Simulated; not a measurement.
# Cs4Cd2, a composed functional: a self-consistent calculation at fixed positions

Program: an electronic-structure code (development build), plane waves with its own PAW datasets. The cell is disordered. It was generated, and needn't be a real material.

## Input

Lengths are in Å, energies in eV and positions fractional. Keys for the starting density, mixing and convergence are left out.

```yaml
crystal:
  lattice:
    - [6.38237, -0.287444, 0.346508]
    - [-0.361101, 7.0949, 0.522069]
    - [0.310192, 0.049256, 5.350432]
  atoms:
    - { symbol: Cs, position: [0.789253, 0.045831, 0.828788] }
    - { symbol: Cs, position: [0.314103, 0.751189, 0.160338] }
    - { symbol: Cd, position: [0.032446, 0.208017, 0.276019] }
    - { symbol: Cd, position: [0.25907, 0.972163, 0.647871] }
    - { symbol: Cs, position: [0.922407, 0.564555, 0.709698] }
    - { symbol: Cs, position: [0.544538, 0.312553, 0.330192] }
kpoints:
  mp_grid: { grid: [3, 3, 4], shift: [0.5, 0.5, 0.0] }
magnetization:
  spin_polarized: false
scf:
  occupations: { method: methfessel_paxton, width: 0.0559 }
  lower_state_search: "off"
hamiltonian:
  pseudopotentials: { kind: paw }
  xc: { exchange: slater, correlation: none }
basis:
  ecutwfc: 420
```

## Result

- Free energy: -37426.3221 eV per cell, -6237.7204 eV per atom (its zero depends on the PAW datasets)
- Energy extrapolated to zero smearing: -37426.3217 eV per cell
- Valence electrons: 76
- k-points at the start of the run: 19
- Spin: not polarised

Electrons near each atom are the smooth valence density's integral over a sphere (radii in Å: Cs 1.40, Cd 1.40). The spheres may overlap, only waves up to 11 Å⁻¹ are summed, and the values aren't ionic charges.

| Atom | Electrons |
|---|---|
| Cs 1 | 6.70 |
| Cs 2 | 6.68 |
| Cd 3 | 18.76 |
| Cd 4 | 18.82 |
| Cs 5 | 6.66 |
| Cs 6 | 6.68 |

Long-wave Fourier components of the smooth valence density, as its integral over the cell times exp(-iG·r), in electrons:

| h k l | d, Å | Re | Im |
|---|---|---|---|
| 0 1 0 | 7.064 | 20.7 | -13.3 |
| 1 0 0 | 6.326 | 15.2 | -16.5 |
| 0 0 1 | 5.304 | -11.6 | -2.49 |
| 1 -1 0 | 4.969 | -4.66 | -3.49 |
| 1 1 0 | 4.492 | 8.36 | -26.9 |
| 0 1 1 | 4.439 | -24.3 | 14.9 |
| 1 0 1 | 4.327 | -0.65 | 3.40 |
| 0 1 -1 | 4.069 | 11.8 | -5.60 |
| 1 0 -1 | 3.845 | -2.65 | 14.4 |
| 1 1 1 | 3.698 | -2.69 | 3.72 |
| 1 -1 1 | 3.682 | 21.7 | 2.80 |
| 1 -1 -1 | 3.573 | -22.8 | 21.1 |
| 0 2 0 | 3.532 | 0.38 | -4.33 |
| 1 -2 0 | 3.226 | -11.9 | 7.59 |

This state isn't known to be the ground state.
